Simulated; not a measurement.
# Li2Co2Ga6, r2SCAN +U: a self-consistent calculation at fixed positions

Program: an electronic-structure code (development build), plane waves with its own PAW datasets. The cell is a known structure type with other elements put in, at an estimated volume. It was generated, and needn't be a real material.

## Input

Lengths are in Å, energies in eV and positions fractional. Keys for the starting density, mixing and convergence are left out.

```yaml
crystal:
  lattice:
    - [2.97909217, 5.15993871, 0.0]
    - [-2.97909217, 5.15993871, 0.0]
    - [0.0, -3.43995516, 5.24502153]
  atoms:
    - { symbol: Li, position: [0.2885, 0.2885, 0.8655] }
    - { symbol: Li, position: [0.7885, 0.7885, 0.3655] }
    - { symbol: Co, position: [0.0127, 0.0127, 0.0381] }
    - { symbol: Co, position: [0.5127, 0.5127, 0.5381] }
    - { symbol: Ga, position: [0.1406, 0.3621, 0.2499] }
    - { symbol: Ga, position: [0.7472, 0.1406, 0.2499] }
    - { symbol: Ga, position: [0.3621, 0.7472, 0.2499] }
    - { symbol: Ga, position: [0.2472, 0.8621, 0.7499] }
    - { symbol: Ga, position: [0.8621, 0.6406, 0.7499] }
    - { symbol: Ga, position: [0.6406, 0.2472, 0.7499] }
  symmetry: { detect: false, time_reversal: true }
kpoints:
  mp_grid: { grid: [4, 4, 4], shift: [0.0, 0.0, 0.0] }
magnetization:
  spin_polarized: true
scf:
  occupations: { method: fermi_dirac, width: 0.0155 }
  lower_state_search: "off"
hamiltonian:
  pseudopotentials: { kind: paw }
  xc: r2scan
  hubbard:
    projectors: all-electron-ortho-atomic
    sites: [{ species: Co, l: d, u_eff: 4.83 }]
basis:
  ecutwfc: 500
```

## Result

- Free energy: -33406.9564 eV per cell, -3340.6956 eV per atom (its zero depends on the PAW datasets)
- Energy extrapolated to zero smearing: -33406.9549 eV per cell
- Valence electrons: 118
- k-points at the start of the run: 36
- Spin: collinear
- Total spin moment of the cell: about 0.0 μB

Electrons near each atom are the smooth valence density's integral over a sphere (radii in Å: Li 1.40, Co 1.39, Ga 1.40). The spheres may overlap, only waves up to 11 Å⁻¹ are summed, and the values aren't ionic charges. The spin moments are the program's own, from other spheres that don't overlap.

| Atom | Electrons | Spin moment, μB |
|---|---|---|
| Li 1 | 2.96 | 0.01 |
| Li 2 | 2.96 | -0.01 |
| Co 3 | 17.29 | -1.63 |
| Co 4 | 17.29 | 1.63 |
| Ga 5 | 12.21 | 0.00 |
| Ga 6 | 12.21 | 0.00 |
| Ga 7 | 12.21 | 0.00 |
| Ga 8 | 12.21 | 0.00 |
| Ga 9 | 12.21 | 0.00 |
| Ga 10 | 12.21 | 0.00 |

Long-wave Fourier components of the smooth valence density, as its integral over the cell times exp(-iG·r), in electrons:

| h k l | d, Å | Re | Im |
|---|---|---|---|
| 1 1 0 | 4.315 | 36.3 | -1.92 |
| 0 1 -1 | 4.315 | 36.3 | 1.92 |
| 1 0 -1 | 4.315 | 36.3 | 1.92 |
| 0 1 1 | 3.128 | 16.7 | -10.7 |
| 1 0 1 | 3.128 | 16.7 | -10.7 |
| 1 1 -2 | 3.128 | 16.7 | 10.7 |
| 1 -1 0 | 2.979 | 4.25 | 0.00 |
| 1 2 -1 | 2.979 | 4.25 | 0.00 |
| 2 1 -1 | 2.979 | 4.25 | 0.00 |
| 0 0 2 | 2.623 | -30.0 | -7.46 |
| 1 2 0 | 2.590 | 37.7 | 0.00 |
| 2 1 0 | 2.590 | -37.7 | 0.00 |
| 1 -1 1 | 2.590 | 37.7 | 0.00 |
| 1 -1 -1 | 2.590 | -37.7 | 0.00 |

A later search on this cell and these settings reached a state 2.1 meV per atom lower, so the state above isn't the ground state.
